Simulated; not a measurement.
# O2FeNa, r2SCAN with spin-orbit coupling: a self-consistent calculation at fixed positions

Program: an electronic-structure code (development build), plane waves with its own PAW datasets. The cell is a known structure type with other elements put in, at an estimated volume. It was generated, and needn't be a real material.

## Input

Lengths are in Å, energies in eV and positions fractional. Keys for the starting density, mixing and convergence are left out.

```yaml
crystal:
  lattice:
    - [0.0, 2.857426, 0.0]
    - [2.662602, -1.428713, 0.0]
    - [-0.706704, 1.428713, -5.231289]
  atoms:
    - { symbol: O, position: [0.278, 0.761, 0.205] }
    - { symbol: O, position: [0.722, 0.239, 0.795] }
    - { symbol: Fe, position: [0.0, 0.0, 0.0], spin: 4, spin_axis: [-0.12923, 0.26125, -0.95658] }
    - { symbol: Na, position: [0.5, 0.5, 0.5] }
kpoints:
  mp_grid: { grid: [7, 7, 4], shift: [0.0, 0.5, 0.5] }
magnetization:
  noncollinear: true
  spin_orbit: true
scf:
  occupations: { method: fermi_dirac }
hamiltonian:
  pseudopotentials: { kind: paw_fr }
  xc: r2scan
basis:
  ecutwfc: 500
```

## Result

- Free energy: -7111.8404 eV per cell, -1777.9601 eV per atom (its zero depends on the PAW datasets)
- Energy extrapolated to zero smearing: -7111.8336 eV per cell
- Valence electrons: 37
- k-points at the start of the run: 98
- Spin: spinor wavefunctions
- Total spin moment of the cell: about (-0.6, 1.3, -4.7) μB

Electrons near each atom are the smooth valence density's integral over a sphere (radii in Å: O 0.95, Fe 1.40, Na 1.40). The spheres may overlap, only waves up to 11 Å⁻¹ are summed, and the values aren't ionic charges. The spin moments are the program's own, under a smooth weight round each atom that overlaps its neighbours', so an atom can show some of a neighbour's spin and they needn't add up to the total.

| Atom | Electrons | Spin moment (x, y, z), μB |
|---|---|---|
| O 1 | 5.79 | -0.10, 0.20, -0.74 |
| O 2 | 5.79 | -0.10, 0.20, -0.74 |
| Fe 3 | 16.03 | -0.52, 1.05, -3.84 |
| Na 4 | 8.65 | -0.01, 0.01, -0.04 |

Long-wave Fourier components of the smooth valence density, as the integral over the cell of the density times exp(-iG·r), in electrons:

| h k l | d, Å | Re | Im |
|---|---|---|---|
| 0 0 1 | 5.231 | 9.03 | 0.00 |
| 0 1 0 | 2.639 | 4.63 | 0.00 |
| 0 0 2 | 2.616 | 9.61 | 0.00 |
| 0 1 -1 | 2.494 | 8.71 | 0.00 |
| 1 0 0 | 2.479 | 2.44 | 0.00 |
| 1 -1 1 | 2.479 | 2.44 | 0.00 |
| 1 0 1 | 2.409 | 8.18 | 0.00 |
| 1 -1 0 | 2.409 | 8.18 | 0.00 |
| 0 1 1 | 2.239 | 22.0 | 0.00 |
| 1 0 -1 | 2.103 | 20.2 | 0.00 |
| 1 -1 2 | 2.103 | 20.2 | 0.00 |
| 0 1 -2 | 1.996 | -0.56 | 0.00 |
| 1 0 2 | 1.980 | 0.73 | 0.00 |
| 1 -1 -1 | 1.980 | 0.73 | 0.00 |

This state isn't known to be the ground state.
